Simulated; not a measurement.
# MnF3K, a composed functional: a self-consistent calculation at fixed positions

Program: an electronic-structure code (development build), plane waves with its own PAW datasets. The cell is strained, with displaced atoms. It was generated, and needn't be a real material.

## Input

Lengths are in Å, energies in eV and positions fractional. Keys for the starting density, mixing and convergence are left out.

```yaml
crystal:
  lattice:
    - [3.951814, 0.012697, 0.027273]
    - [0.012697, 4.13729, -0.082723]
    - [0.027273, -0.082723, 4.194277]
  atoms:
    - { symbol: Mn, position: [0.528042, 0.543421, 0.532285], spin: 4.5 }
    - { symbol: F, position: [0.997926, 0.532312, 0.515564], spin: 0.0 }
    - { symbol: F, position: [0.502382, 0.993978, 0.505445], spin: 0.0 }
    - { symbol: F, position: [0.484828, 0.478635, 0.992275], spin: 0.0 }
    - { symbol: K, position: [0.011975, 0.972744, 0.001432], spin: 0.0 }
kpoints:
  mp_grid: { grid: [3, 3, 3], shift: [0, 0, 0] }
magnetization:
  spin_polarized: true
scf:
  occupations: { method: cold, width: 0.087 }
hamiltonian:
  pseudopotentials: { kind: paw }
  xc:
    exchange: pbe
    correlation: pbe
    exx: [{ coeff: 0.241, omega: 1.045 }, { coeff: 0.139 }]
basis:
  ecutwfc: 420
```

## Result

The hybrid ran on the mesh above. Its free energy and density were then corrected to a 5×4×4 mesh, by adding the change that a PBE run showed between the two meshes.

- Free energy: -7866.1865 eV per cell, -1573.2373 eV per atom (its zero depends on the PAW datasets)
- Valence electrons: 45
- k-points at the start of the run: 14
- Spin: collinear
- Total spin moment of the cell: about 5.0 μB

Electrons near each atom are the smooth valence density's integral over a sphere (radii in Å: Mn 1.40, F 0.96, K 1.40). The spheres may overlap, only waves up to 11 Å⁻¹ are summed, and the values aren't ionic charges. The spin moments are the program's own, from other spheres that don't overlap.

| Atom | Electrons | Spin moment, μB |
|---|---|---|
| Mn 1 | 14.80 | 3.92 |
| F 2 | 6.82 | 0.08 |
| F 3 | 6.79 | 0.08 |
| F 4 | 6.77 | 0.07 |
| K 5 | 7.84 | 0.00 |

Long-wave Fourier components of the smooth valence density, as its integral over the cell times exp(-iG·r), in electrons:

| h k l | d, Å | Re | Im |
|---|---|---|---|
| 0 0 1 | 4.191 | -11.6 | 3.50 |
| 0 1 0 | 4.135 | -11.3 | 4.97 |
| 1 0 0 | 3.951 | -11.6 | 1.17 |
| 0 1 -1 | 3.004 | 9.74 | -1.28 |
| 1 0 1 | 2.895 | 8.92 | -4.77 |
| 0 1 1 | 2.887 | 8.21 | -6.49 |
| 1 1 0 | 2.866 | 8.46 | -1.79 |
| 1 0 -1 | 2.856 | 9.51 | -0.80 |
| 1 -1 0 | 2.847 | 9.41 | -1.29 |
| 1 -1 1 | 2.397 | 9.21 | 0.15 |
| 1 1 -1 | 2.386 | 9.43 | 3.29 |
| 1 1 1 | 2.347 | 10.5 | 5.61 |
| 1 -1 -1 | 2.316 | 8.99 | -2.52 |
| 0 0 2 | 2.096 | 23.1 | -3.93 |

This state isn't known to be the ground state.
